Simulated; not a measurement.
# La2Br4, PBE: a self-consistent calculation at fixed positions

Program: an electronic-structure code (development build), plane waves with its own PAW datasets. The cell is a known structure type with other elements put in, then strained and with its atoms displaced. It was generated, and needn't be a real material.

## Input

Lengths are in Å, energies in eV and positions fractional. Keys for the starting density, mixing and convergence are left out.

```yaml
crystal:
  lattice:
    - [7.095036, -0.060722, -0.236664]
    - [-0.063469, 7.451544, 0.120919]
    - [-0.155991, 0.076251, 4.416922]
  atoms:
    - { symbol: La, position: [0.043596, 0.00779, 0.032936] }
    - { symbol: La, position: [0.508932, 0.52864, 0.557177] }
    - { symbol: Br, position: [0.241248, 0.338333, 0.000867] }
    - { symbol: Br, position: [0.719613, 0.624558, 0.059561] }
    - { symbol: Br, position: [0.778064, 0.164812, 0.490465] }
    - { symbol: Br, position: [0.238649, 0.853857, 0.490754] }
kpoints:
  mp_grid: { grid: [3, 3, 4], shift: [0.0, 0.0, 0.5] }
magnetization:
  spin_polarized: false
scf:
  occupations: { method: fermi_dirac }
  lower_state_search: "off"
hamiltonian:
  pseudopotentials: { kind: paw }
  xc: pbe
basis:
  ecutwfc: 420
```

## Result

- Free energy: -23641.5968 eV per cell, -3940.2661 eV per atom (its zero depends on the PAW datasets)
- Energy extrapolated to zero smearing: -23641.4526 eV per cell
- Valence electrons: 50
- k-points at the start of the run: 18
- Spin: not polarised

Electrons near each atom are the smooth valence density's integral over a sphere (radii in Å: La 1.40, Br 1.40). The spheres may overlap, only waves up to 11 Å⁻¹ are summed, and the values aren't ionic charges.

| Atom | Electrons |
|---|---|
| La 1 | 8.30 |
| La 2 | 8.28 |
| Br 3 | 6.13 |
| Br 4 | 6.21 |
| Br 5 | 6.08 |
| Br 6 | 6.22 |

Long-wave Fourier components of the smooth valence density, as its integral over the cell times exp(-iG·r), in electrons:

| h k l | d, Å | Re | Im |
|---|---|---|---|
| 0 1 0 | 7.448 | -0.57 | -0.20 |
| 1 0 0 | 7.082 | 0.37 | -2.04 |
| 1 -1 0 | 5.172 | 15.2 | -0.64 |
| 1 1 0 | 5.093 | 15.8 | -6.93 |
| 0 0 1 | 4.407 | -0.07 | -1.39 |
| 1 0 -1 | 3.862 | 8.04 | 0.73 |
| 0 1 1 | 3.849 | 1.82 | -4.10 |
| 0 1 -1 | 3.740 | 0.54 | 0.56 |
| 0 2 0 | 3.724 | 5.97 | -2.62 |
| 1 0 1 | 3.632 | 9.37 | -4.70 |
| 2 0 0 | 3.541 | -4.78 | -4.41 |
| 1 -1 -1 | 3.481 | 12.6 | -1.48 |
| 1 1 -1 | 3.378 | -9.93 | -1.86 |
| 1 -2 0 | 3.317 | -13.0 | -2.01 |

This state isn't known to be the ground state.
